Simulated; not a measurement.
# La3Mg3Tl3, r2SCAN: a self-consistent calculation at fixed positions

Program: an electronic-structure code (development build), plane waves with its own PAW datasets. The cell is a known structure type with other elements put in, at an estimated volume, with no exact symmetry. It was generated, and needn't be a real material.

## Input

Lengths are in Å, energies in eV and positions fractional. Keys for the starting density, mixing and convergence are left out.

```yaml
crystal:
  lattice:
    - [7.84560421, -0.00808109, -0.02346094]
    - [-3.92980092, 6.79289484, 0.04486443]
    - [-0.01434865, 0.02339947, 4.75442125]
  atoms:
    - { symbol: La, position: [0.421898, 0.998772, 0.991247] }
    - { symbol: La, position: [0.579172, 0.573611, 0.004732] }
    - { symbol: La, position: [0.99752, 0.418884, 0.995149] }
    - { symbol: Mg, position: [0.761031, 0.002112, 0.500741] }
    - { symbol: Mg, position: [0.24003, 0.244827, 0.495564] }
    - { symbol: Mg, position: [0.003729, 0.756792, 0.500065] }
    - { symbol: Tl, position: [0.004969, 0.002782, 0.003794] }
    - { symbol: Tl, position: [0.665664, 0.334763, 0.516516] }
    - { symbol: Tl, position: [0.330976, 0.675425, 0.505718] }
kpoints:
  mp_grid: { grid: [3, 3, 4], shift: [0.0, 0.0, 0.0] }
magnetization:
  spin_polarized: false
scf:
  occupations: { method: tetrahedron }
  lower_state_search: "off"
hamiltonian:
  pseudopotentials: { kind: paw }
  xc: r2scan
basis:
  ecutwfc: 500
```

## Result

- Free energy: -58953.2091 eV per cell, -6550.3566 eV per atom (its zero depends on the PAW datasets)
- Valence electrons: 102
- k-points at the start of the run: 19
- Spin: not polarised

Electrons near each atom are the smooth valence density's integral over a sphere (radii in Å: La 1.40, Mg 1.40, Tl 1.40). The spheres may overlap, only waves up to 11 Å⁻¹ are summed, and the values aren't ionic charges.

| Atom | Electrons |
|---|---|
| La 1 | 8.17 |
| La 2 | 8.15 |
| La 3 | 8.16 |
| Mg 4 | 8.86 |
| Mg 5 | 8.87 |
| Mg 6 | 8.88 |
| Tl 7 | 11.47 |
| Tl 8 | 11.52 |
| Tl 9 | 11.51 |

Long-wave Fourier components of the smooth valence density, as its integral over the cell times exp(-iG·r), in electrons:

| h k l | d, Å | Re | Im |
|---|---|---|---|
| 1 -1 0 | 6.799 | 2.51 | -0.62 |
| 0 1 0 | 6.789 | 3.50 | -0.27 |
| 1 0 0 | 6.787 | 3.70 | -0.51 |
| 0 0 1 | 4.754 | -14.3 | 1.38 |
| 1 -2 0 | 3.924 | 11.9 | 6.78 |
| 2 -1 0 | 3.923 | 12.8 | -3.88 |
| 1 1 0 | 3.917 | 13.3 | 3.84 |
| 1 -1 -1 | 3.915 | 4.66 | 1.54 |
| 0 1 1 | 3.912 | 4.89 | -1.03 |
| 1 0 -1 | 3.894 | 4.87 | 0.96 |
| 1 0 1 | 3.893 | 3.76 | -0.63 |
| 1 -1 1 | 3.878 | 5.73 | -1.80 |
| 0 1 -1 | 3.876 | 3.97 | -0.07 |
| 2 -2 0 | 3.399 | 3.34 | -0.22 |

This state isn't known to be the ground state.
